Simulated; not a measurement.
# Yb2S4Na2, PBE: a self-consistent calculation at fixed positions

Program: an electronic-structure code (development build), plane waves with its own PAW datasets. The cell is strained, with displaced atoms. It was generated, and needn't be a real material.

## Input

Lengths are in Å, energies in eV and positions fractional. Keys for the starting density, mixing and convergence are left out.

```yaml
crystal:
  lattice:
    - [6.042633, 3.464483, -0.031099]
    - [-2.011208, 3.459282, 0.001249]
    - [-2.039985, 1.138913, 6.757234]
  atoms:
    - { symbol: Yb, position: [0.99666, 0.011119, 0.972689] }
    - { symbol: Yb, position: [0.511977, 0.515722, 0.030851] }
    - { symbol: S, position: [0.133936, 0.608181, 0.777655] }
    - { symbol: S, position: [0.667016, 0.119429, 0.769014] }
    - { symbol: S, position: [0.37158, 0.914145, 0.224091] }
    - { symbol: S, position: [0.90058, 0.375218, 0.2419] }
    - { symbol: Na, position: [0.251213, 0.218742, 0.520573] }
    - { symbol: Na, position: [0.757509, 0.768463, 0.491194] }
kpoints:
  mp_grid: { grid: [3, 5, 3], shift: [0.5, 0.5, 0.5] }
magnetization:
  spin_polarized: false
scf:
  occupations: { method: fermi_dirac }
  lower_state_search: "off"
hamiltonian:
  pseudopotentials: { kind: paw }
  xc: pbe
basis:
  ecutwfc: 420
```

## Result

- Free energy: -34183.2486 eV per cell, -4272.9061 eV per atom (its zero depends on the PAW datasets)
- Energy extrapolated to zero smearing: -34183.0339 eV per cell
- Valence electrons: 90
- k-points at the start of the run: 23
- Spin: not polarised

Electrons near each atom are the smooth valence density's integral over a sphere (radii in Å: Yb 1.40, S 1.32, Na 1.40). The spheres may overlap, only waves up to 11 Å⁻¹ are summed, and the values aren't ionic charges.

| Atom | Electrons |
|---|---|
| Yb 1 | 22.04 |
| Yb 2 | 21.92 |
| S 3 | 5.36 |
| S 4 | 5.35 |
| S 5 | 5.35 |
| S 6 | 5.28 |
| Na 7 | 8.24 |
| Na 8 | 8.25 |

Long-wave Fourier components of the smooth valence density, as its integral over the cell times exp(-iG·r), in electrons:

| h k l | d, Å | Re | Im |
|---|---|---|---|
| 1 0 0 | 6.854 | 1.93 | 2.03 |
| 0 0 1 | 6.751 | 29.0 | 0.08 |
| 1 0 -1 | 5.305 | -0.69 | -6.26 |
| 1 0 1 | 4.431 | 0.27 | 8.55 |
| 0 1 1 | 3.837 | -0.55 | 6.82 |
| 0 1 0 | 3.836 | 2.72 | -0.29 |
| 1 -1 -1 | 3.431 | 20.9 | 2.85 |
| 2 0 0 | 3.427 | 19.8 | -0.82 |
| 1 1 0 | 3.413 | 20.3 | -4.01 |
| 0 0 2 | 3.376 | 33.8 | -1.23 |
| 2 0 -1 | 3.302 | 36.0 | 0.88 |
| 1 -1 0 | 3.285 | 35.9 | 2.16 |
| 1 1 1 | 3.271 | 34.7 | -2.42 |
| 1 0 -2 | 3.268 | 2.24 | -11.6 |

This state isn't known to be the ground state.
